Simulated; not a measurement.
# Cs2Cl5IFe2, a composed functional: a self-consistent calculation at fixed positions

Program: an electronic-structure code (development build), plane waves with its own PAW datasets. The cell is a crystal's, with a point defect. It was generated, and needn't be a real material.

## Input

Lengths are in Å, energies in eV and positions fractional. Keys for the starting density, mixing and convergence are left out.

```yaml
crystal:
  lattice:
    - [3.899186, 6.509488, -0.003402]
    - [-3.721135, 6.40669, -0.134578]
    - [0.109344, -0.066404, 6.023782]
  atoms:
    - { symbol: Cs, position: [0.345826, 0.33957, 0.723014] }
    - { symbol: Cs, position: [0.644681, 0.661718, 0.275369] }
    - { symbol: Cl, position: [0.172123, 0.126323, 0.220802] }
    - { symbol: Cl, position: [0.833768, 0.304077, 0.784192] }
    - { symbol: I, position: [0.718658, 0.154776, 0.231299] }
    - { symbol: Cl, position: [0.890058, 0.803239, 0.752123] }
    - { symbol: Cl, position: [0.15739, 0.676731, 0.260571] }
    - { symbol: Cl, position: [0.348118, 0.790655, 0.76068] }
    - { symbol: Fe, position: [0.990646, 0.967931, 0.934659] }
    - { symbol: Fe, position: [0.973286, 0.020564, 0.530824] }
kpoints:
  mp_grid: { grid: [3, 3, 3], shift: [0.5, 0.0, 0.0] }
magnetization:
  spin_polarized: false
scf:
  occupations: { method: fermi_dirac, width: 0.0392 }
  lower_state_search: "off"
hamiltonian:
  pseudopotentials: { kind: paw }
  xc: { exchange: rpw86, correlation: pbe }
basis:
  ecutwfc: 420
```

## Result

- Free energy: -33511.2336 eV per cell, -3351.1234 eV per atom (its zero depends on the PAW datasets)
- Energy extrapolated to zero smearing: -33511.1941 eV per cell
- Valence electrons: 102
- k-points at the start of the run: 14
- Spin: not polarised

Electrons near each atom are the smooth valence density's integral over a sphere (radii in Å: Cs 1.40, Cl 1.28, I 1.40, Fe 1.40). The spheres may overlap, only waves up to 11 Å⁻¹ are summed, and the values aren't ionic charges.

| Atom | Electrons |
|---|---|
| Cs 1 | 6.66 |
| Cs 2 | 6.67 |
| Cl 3 | 6.15 |
| Cl 4 | 6.24 |
| I 5 | 15.19 |
| Cl 6 | 6.39 |
| Cl 7 | 6.15 |
| Cl 8 | 6.17 |
| Fe 9 | 15.83 |
| Fe 10 | 15.42 |

Long-wave Fourier components of the smooth valence density, as its integral over the cell times exp(-iG·r), in electrons:

| h k l | d, Å | Re | Im |
|---|---|---|---|
| 1 0 0 | 6.640 | 28.6 | 11.3 |
| 0 1 0 | 6.480 | 33.1 | -4.21 |
| 1 1 0 | 6.455 | 41.2 | 10.6 |
| 0 0 1 | 6.020 | 1.07 | -0.25 |
| 0 1 -1 | 4.505 | 8.23 | 0.79 |
| 1 0 1 | 4.504 | 8.78 | 9.21 |
| 1 1 -1 | 4.453 | 0.03 | -0.75 |
| 1 0 -1 | 4.417 | -7.36 | -8.66 |
| 1 1 1 | 4.354 | 1.74 | 3.70 |
| 0 1 1 | 4.322 | -5.63 | 1.93 |
| 1 -1 0 | 3.807 | 17.2 | 5.37 |
| 2 1 0 | 3.792 | 18.7 | 15.9 |
| 1 2 0 | 3.703 | 30.6 | 1.11 |
| 2 0 0 | 3.320 | 4.48 | 5.36 |

This state isn't known to be the ground state.
